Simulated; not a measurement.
# Bi2O6Al2, r2SCAN: a self-consistent calculation at fixed positions

Program: an electronic-structure code (development build), plane waves with its own PAW datasets. The cell matches entry 4002369 of the Crystallography Open Database, at 1.040 times its volume per atom.

## Input

Lengths are in Å, energies in eV and positions fractional. Keys for the starting density, mixing and convergence are left out.

```yaml
crystal:
  lattice:
    - [2.723178, 4.716677, 0.0]
    - [-2.723178, 4.716677, 0.0]
    - [0.0, -3.144452, 4.523331]
  atoms:
    - { symbol: Bi, position: [0.0, 0.0, 0.0] }
    - { symbol: Bi, position: [0.5, 0.5, 0.5] }
    - { symbol: O, position: [0.4907, 0.4354, 0.8743] }
    - { symbol: O, position: [0.9482, 0.4907, 0.8743] }
    - { symbol: O, position: [0.4354, 0.9482, 0.8743] }
    - { symbol: O, position: [0.4482, 0.9354, 0.3743] }
    - { symbol: O, position: [0.9354, 0.9907, 0.3743] }
    - { symbol: O, position: [0.9907, 0.4482, 0.3743] }
    - { symbol: Al, position: [0.2222, 0.2222, 0.6666] }
    - { symbol: Al, position: [0.7222, 0.7222, 0.1666] }
kpoints:
  mp_grid: { grid: [4, 4, 4], shift: [0.0, 0.0, 0.5] }
magnetization:
  spin_polarized: false
scf:
  occupations: { method: fermi_dirac }
  lower_state_search: "off"
hamiltonian:
  pseudopotentials: { kind: paw }
  xc: r2scan
basis:
  ecutwfc: 500
```

## Result

- Free energy: -29321.3717 eV per cell, -2932.1372 eV per atom (its zero depends on the PAW datasets)
- Energy extrapolated to zero smearing: -29321.3717 eV per cell
- Valence electrons: 72
- k-points at the start of the run: 10
- Spin: not polarised

Electrons near each atom are the smooth valence density's integral over a sphere (radii in Å: Bi 1.40, O 0.95, Al 1.40). The spheres may overlap, only waves up to 11 Å⁻¹ are summed, and the values aren't ionic charges.

| Atom | Electrons |
|---|---|
| Bi 1 | 12.60 |
| Bi 2 | 12.60 |
| O 3 | 5.79 |
| O 4 | 5.79 |
| O 5 | 5.79 |
| O 6 | 5.79 |
| O 7 | 5.79 |
| O 8 | 5.79 |
| Al 9 | 3.47 |
| Al 10 | 3.47 |

Long-wave Fourier components of the smooth valence density, as its integral over the cell times exp(-iG·r), in electrons:

| h k l | d, Å | Re | Im |
|---|---|---|---|
| 1 0 -1 | 3.873 | 9.64 | 6.70 |
| 1 1 0 | 3.873 | 9.64 | -6.70 |
| 0 1 -1 | 3.873 | 9.64 | 6.70 |
| 0 1 1 | 2.754 | 9.66 | -6.24 |
| 1 0 1 | 2.754 | 9.66 | -6.24 |
| 1 1 -2 | 2.754 | 9.66 | 6.24 |
| 1 -1 0 | 2.723 | 5.89 | 0.00 |
| 1 2 -1 | 2.723 | 5.89 | 0.00 |
| 2 1 -1 | 2.723 | 5.89 | 0.00 |
| 1 -1 1 | 2.333 | 3.63 | -3.55 |
| 1 -1 -1 | 2.333 | -3.63 | -3.55 |
| 2 1 0 | 2.333 | -3.63 | 3.55 |
| 1 2 0 | 2.333 | 3.63 | -3.55 |
| 1 2 -2 | 2.333 | -3.63 | -3.55 |

This state isn't known to be the ground state.
